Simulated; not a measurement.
# Au2Ag2Te3, PBE: a self-consistent calculation at fixed positions

Program: an electronic-structure code (development build), plane waves with its own PAW datasets. The cell is a crystal's, with a point defect. It was generated, and needn't be a real material.

## Input

Lengths are in Å, energies in eV and positions fractional. Keys for the starting density, mixing and convergence are left out.

```yaml
crystal:
  lattice:
    - [5.173602, -0.009681, 0.131878]
    - [-0.008349, 4.482205, 0.07378]
    - [0.196649, 0.124158, 7.179402]
  atoms:
    - { symbol: Au, position: [0.985822, 0.011474, 0.982214] }
    - { symbol: Au, position: [0.022043, 0.959333, 0.495638] }
    - { symbol: Ag, position: [0.498805, 0.503962, 0.003184] }
    - { symbol: Ag, position: [0.486841, 0.49424, 0.495508] }
    - { symbol: Te, position: [0.667952, 0.98241, 0.244384] }
    - { symbol: Te, position: [0.359042, 0.968511, 0.752096] }
    - { symbol: Te, position: [0.883302, 0.528616, 0.727986] }
kpoints:
  mp_grid: { grid: [4, 4, 3], shift: [0.0, 0.0, 0.0] }
magnetization:
  spin_polarized: false
scf:
  occupations: { method: fermi_dirac }
  lower_state_search: "off"
hamiltonian:
  pseudopotentials: { kind: paw }
  xc: pbe
basis:
  ecutwfc: 420
```

## Result

- Free energy: -62417.2547 eV per cell, -8916.7507 eV per atom (its zero depends on the PAW datasets)
- Energy extrapolated to zero smearing: -62417.2122 eV per cell
- Valence electrons: 124
- k-points at the start of the run: 26
- Spin: not polarised

Electrons near each atom are the smooth valence density's integral over a sphere (radii in Å: Au 1.40, Ag 1.40, Te 1.40). The spheres may overlap, only waves up to 11 Å⁻¹ are summed, and the values aren't ionic charges.

| Atom | Electrons |
|---|---|
| Au 1 | 18.07 |
| Au 2 | 17.96 |
| Ag 3 | 18.00 |
| Ag 4 | 18.02 |
| Te 5 | 14.28 |
| Te 6 | 14.26 |
| Te 7 | 14.20 |

Long-wave Fourier components of the smooth valence density, as its integral over the cell times exp(-iG·r), in electrons:

| h k l | d, Å | Re | Im |
|---|---|---|---|
| 0 0 1 | 7.169 | -1.37 | 14.7 |
| 1 0 0 | 5.168 | -5.86 | 7.74 |
| 0 1 0 | 4.480 | 10.6 | 8.48 |
| 1 0 1 | 4.302 | 9.92 | 12.7 |
| 1 0 -1 | 4.091 | -12.7 | -5.31 |
| 0 1 1 | 3.859 | -0.35 | -13.1 |
| 0 1 -1 | 3.743 | 5.06 | 5.34 |
| 0 0 2 | 3.584 | 22.8 | 0.51 |
| 1 -1 0 | 3.394 | 33.6 | -7.07 |
| 1 1 0 | 3.377 | 33.2 | -3.10 |
| 1 1 1 | 3.128 | 22.5 | -8.72 |
| 1 -1 1 | 3.078 | 23.3 | -1.35 |
| 1 -1 -1 | 3.057 | -20.6 | 16.4 |
| 1 0 2 | 3.021 | 4.12 | -7.36 |

This state isn't known to be the ground state.
